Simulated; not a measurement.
# Cr2F10Ca2, r2SCAN: a self-consistent calculation at fixed positions

Program: an electronic-structure code (development build), plane waves with its own PAW datasets. The cell matches entry 1525475 of the Crystallography Open Database, at 1.031 times its volume per atom.

## Input

Lengths are in Å, energies in eV and positions fractional. Keys for the starting density, mixing and convergence are left out.

```yaml
crystal:
  lattice:
    - [4.548252, 3.268883, 0.0]
    - [4.548252, -3.268883, 0.0]
    - [3.317885, 0.0, -6.848127]
  atoms:
    - { symbol: Cr, position: [0.0, 0.0, 0.0] }
    - { symbol: Cr, position: [0.0, 0.0, 0.5] }
    - { symbol: F, position: [0.7497, 0.7957, 0.1174] }
    - { symbol: F, position: [0.2043, 0.2503, 0.3826] }
    - { symbol: F, position: [0.2503, 0.2043, 0.8826] }
    - { symbol: F, position: [0.7957, 0.7497, 0.6174] }
    - { symbol: Ca, position: [0.5426, 0.4574, 0.75] }
    - { symbol: Ca, position: [0.4574, 0.5426, 0.25] }
    - { symbol: F, position: [0.7163, 0.3031, 0.0291] }
    - { symbol: F, position: [0.6969, 0.2837, 0.4709] }
    - { symbol: F, position: [0.2837, 0.6969, 0.9709] }
    - { symbol: F, position: [0.3031, 0.7163, 0.5291] }
    - { symbol: F, position: [0.9279, 0.0721, 0.75] }
    - { symbol: F, position: [0.0721, 0.9279, 0.25] }
kpoints:
  mp_grid: { grid: [4, 4, 3], shift: [0.5, 0.5, 0.0] }
magnetization:
  spin_polarized: false
scf:
  occupations: { method: fermi_dirac }
  lower_state_search: "off"
hamiltonian:
  pseudopotentials: { kind: paw }
  xc: r2scan
basis:
  ecutwfc: 500
```

## Result

- Free energy: -18521.8504 eV per cell, -1322.9893 eV per atom (its zero depends on the PAW datasets)
- Energy extrapolated to zero smearing: -18521.5376 eV per cell
- Valence electrons: 118
- k-points at the start of the run: 16
- Spin: not polarised

Electrons near each atom are the smooth valence density's integral over a sphere (radii in Å: Cr 1.40, F 0.96, Ca 1.40). The spheres may overlap, only waves up to 11 Å⁻¹ are summed, and the values aren't ionic charges.

| Atom | Electrons |
|---|---|
| Cr 1 | 14.20 |
| Cr 2 | 14.20 |
| F 3 | 6.76 |
| F 4 | 6.76 |
| F 5 | 6.76 |
| F 6 | 6.76 |
| Ca 7 | 8.45 |
| Ca 8 | 8.45 |
| F 9 | 6.76 |
| F 10 | 6.76 |
| F 11 | 6.76 |
| F 12 | 6.76 |
| F 13 | 6.77 |
| F 14 | 6.77 |

Long-wave Fourier components of the smooth valence density, as its integral over the cell times exp(-iG·r), in electrons:

| h k l | d, Å | Re | Im |
|---|---|---|---|
| 0 1 0 | 5.109 | 16.8 | 0.00 |
| 1 0 0 | 5.109 | 16.8 | 0.00 |
| 0 1 1 | 4.763 | 5.88 | 0.00 |
| 1 0 1 | 4.763 | -5.88 | 0.00 |
| 1 1 0 | 4.093 | 48.3 | 0.00 |
| 0 1 -1 | 3.647 | -2.97 | 0.00 |
| 1 0 -1 | 3.647 | 2.97 | 0.00 |
| 1 1 2 | 3.476 | 21.1 | 0.00 |
| 0 0 2 | 3.424 | 19.9 | 0.00 |
| 0 1 2 | 3.288 | 37.7 | 0.00 |
| 1 0 2 | 3.288 | 37.7 | 0.00 |
| 1 -1 0 | 3.269 | 39.0 | 0.00 |
| 1 -1 1 | 2.950 | -0.80 | 0.00 |
| 1 -1 -1 | 2.950 | 0.80 | 0.00 |

This state isn't known to be the ground state.
